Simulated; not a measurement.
# Ba2CoO6W, PBE: a self-consistent calculation at fixed positions

Program: an electronic-structure code (development build), plane waves with its own PAW datasets. The cell matches entry 1534374 of the Crystallography Open Database, at 1.036 times its volume per atom.

## Input

Lengths are in Å, energies in eV and positions fractional. Keys for the starting density, mixing and convergence are left out.

```yaml
crystal:
  lattice:
    - [0.0, 4.099322, 4.099322]
    - [4.099322, 0.0, 4.099322]
    - [4.099322, 4.099322, 0.0]
  atoms:
    - { symbol: Ba, position: [0.25, 0.25, 0.25] }
    - { symbol: Ba, position: [0.75, 0.75, 0.75] }
    - { symbol: Co, position: [0.0, 0.0, 0.0] }
    - { symbol: O, position: [0.738, 0.262, 0.262] }
    - { symbol: O, position: [0.262, 0.738, 0.262] }
    - { symbol: O, position: [0.262, 0.738, 0.738] }
    - { symbol: O, position: [0.738, 0.262, 0.738] }
    - { symbol: O, position: [0.262, 0.262, 0.738] }
    - { symbol: O, position: [0.738, 0.738, 0.262] }
    - { symbol: W, position: [0.5, 0.5, 0.5] }
kpoints:
  mp_grid: { grid: [4, 4, 4], shift: [0.0, 0.0, 0.0] }
magnetization:
  spin_polarized: false
scf:
  occupations: { method: fermi_dirac }
  lower_state_search: "off"
hamiltonian:
  pseudopotentials: { kind: paw }
  xc: pbe
basis:
  ecutwfc: 420
```

## Result

- Free energy: -30822.0246 eV per cell, -3082.2025 eV per atom (its zero depends on the PAW datasets)
- Energy extrapolated to zero smearing: -30821.9511 eV per cell
- Valence electrons: 87
- k-points at the start of the run: 8
- Spin: not polarised

Electrons near each atom are the smooth valence density's integral over a sphere (radii in Å: Ba 1.40, Co 1.39, O 0.95, W 1.40). The spheres may overlap, only waves up to 11 Å⁻¹ are summed, and the values aren't ionic charges.

| Atom | Electrons |
|---|---|
| Ba 1 | 7.38 |
| Ba 2 | 7.38 |
| Co 3 | 16.39 |
| O 4 | 5.69 |
| O 5 | 5.69 |
| O 6 | 5.69 |
| O 7 | 5.69 |
| O 8 | 5.69 |
| O 9 | 5.69 |
| W 10 | 13.26 |

Long-wave Fourier components of the smooth valence density, as its integral over the cell times exp(-iG·r), in electrons:

| h k l | d, Å | Re | Im |
|---|---|---|---|
| 0 0 1 | 4.734 | 2.04 | 0.00 |
| 0 1 0 | 4.734 | 2.04 | 0.00 |
| 1 0 0 | 4.734 | 2.04 | 0.00 |
| 1 1 1 | 4.734 | 2.04 | 0.00 |
| 0 1 1 | 4.099 | 23.2 | 0.00 |
| 1 0 1 | 4.099 | 23.2 | 0.00 |
| 1 1 0 | 4.099 | 23.2 | 0.00 |
| 0 1 -1 | 2.899 | 16.9 | 0.00 |
| 1 0 -1 | 2.899 | 16.9 | 0.00 |
| 1 1 2 | 2.899 | 16.9 | 0.00 |
| 1 2 1 | 2.899 | 16.9 | 0.00 |
| 1 -1 0 | 2.899 | 16.9 | 0.00 |
| 2 1 1 | 2.899 | 16.9 | 0.00 |
| 0 1 2 | 2.472 | 6.23 | 0.00 |

This state isn't known to be the ground state.
